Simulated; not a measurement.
# Th6Ge4, r2SCAN: a self-consistent calculation at fixed positions

Program: an electronic-structure code (development build), plane waves with its own PAW datasets. The cell is a known structure type with other elements put in, at an estimated volume, with no exact symmetry. It was generated, and needn't be a real material.

## Input

Lengths are in Å, energies in eV and positions fractional. Keys for the starting density, mixing and convergence are left out.

```yaml
crystal:
  lattice:
    - [8.05989662, 0.01407687, 0.05164211]
    - [0.01407687, 7.93171403, -0.01451926]
    - [0.02724066, -0.0076591, 4.37034291]
  atoms:
    - { symbol: Th, position: [0.00537, 0.998524, 0.009307] }
    - { symbol: Th, position: [0.519522, 0.464411, 0.993087] }
    - { symbol: Th, position: [0.173367, 0.685564, 0.519163] }
    - { symbol: Th, position: [0.326636, 0.179785, 0.460993] }
    - { symbol: Th, position: [0.803751, 0.288426, 0.522568] }
    - { symbol: Th, position: [0.672828, 0.797802, 0.562764] }
    - { symbol: Ge, position: [0.378397, 0.923452, 0.976832] }
    - { symbol: Ge, position: [0.09822, 0.376446, 0.007119] }
    - { symbol: Ge, position: [0.620148, 0.109271, 0.020742] }
    - { symbol: Ge, position: [0.900566, 0.627939, 0.975248] }
kpoints:
  mp_grid: { grid: [3, 3, 4], shift: [0.5, 0.0, 0.0] }
magnetization:
  spin_polarized: false
scf:
  occupations: { method: gaussian, width: 0.1475 }
  lower_state_search: "off"
hamiltonian:
  pseudopotentials: { kind: paw }
  xc: r2scan
basis:
  ecutwfc: 500
```

## Result

- Free energy: -96684.6191 eV per cell, -9668.4619 eV per atom (its zero depends on the PAW datasets)
- Energy extrapolated to zero smearing: -96684.5719 eV per cell
- Valence electrons: 128
- k-points at the start of the run: 19
- Spin: not polarised

Electrons near each atom are the smooth valence density's integral over a sphere (radii in Å: Th 1.40, Ge 1.40). The spheres may overlap, only waves up to 11 Å⁻¹ are summed, and the values aren't ionic charges.

| Atom | Electrons |
|---|---|
| Th 1 | 8.60 |
| Th 2 | 8.55 |
| Th 3 | 8.45 |
| Th 4 | 8.54 |
| Th 5 | 8.54 |
| Th 6 | 8.47 |
| Ge 7 | 13.16 |
| Ge 8 | 13.04 |
| Ge 9 | 13.25 |
| Ge 10 | 13.12 |

Long-wave Fourier components of the smooth valence density, as its integral over the cell times exp(-iG·r), in electrons:

| h k l | d, Å | Re | Im |
|---|---|---|---|
| 1 0 0 | 8.059 | 1.05 | 1.48 |
| 0 1 0 | 7.932 | 4.49 | -4.19 |
| 1 1 0 | 5.663 | -17.5 | 2.18 |
| 1 -1 0 | 5.643 | -17.6 | -6.62 |
| 0 0 1 | 4.370 | 33.4 | 4.13 |
| 2 0 0 | 4.030 | 5.27 | -3.05 |
| 0 2 0 | 3.966 | 1.56 | -1.82 |
| 1 0 1 | 3.862 | -0.10 | 0.85 |
| 0 1 -1 | 3.833 | 8.99 | -1.14 |
| 0 1 1 | 3.822 | -3.89 | -4.20 |
| 1 0 -1 | 3.821 | 5.20 | -0.13 |
| 2 1 0 | 3.598 | -15.2 | 3.60 |
| 2 -1 0 | 3.587 | 7.78 | 4.02 |
| 1 2 0 | 3.563 | 8.60 | -6.03 |

This state isn't known to be the ground state.
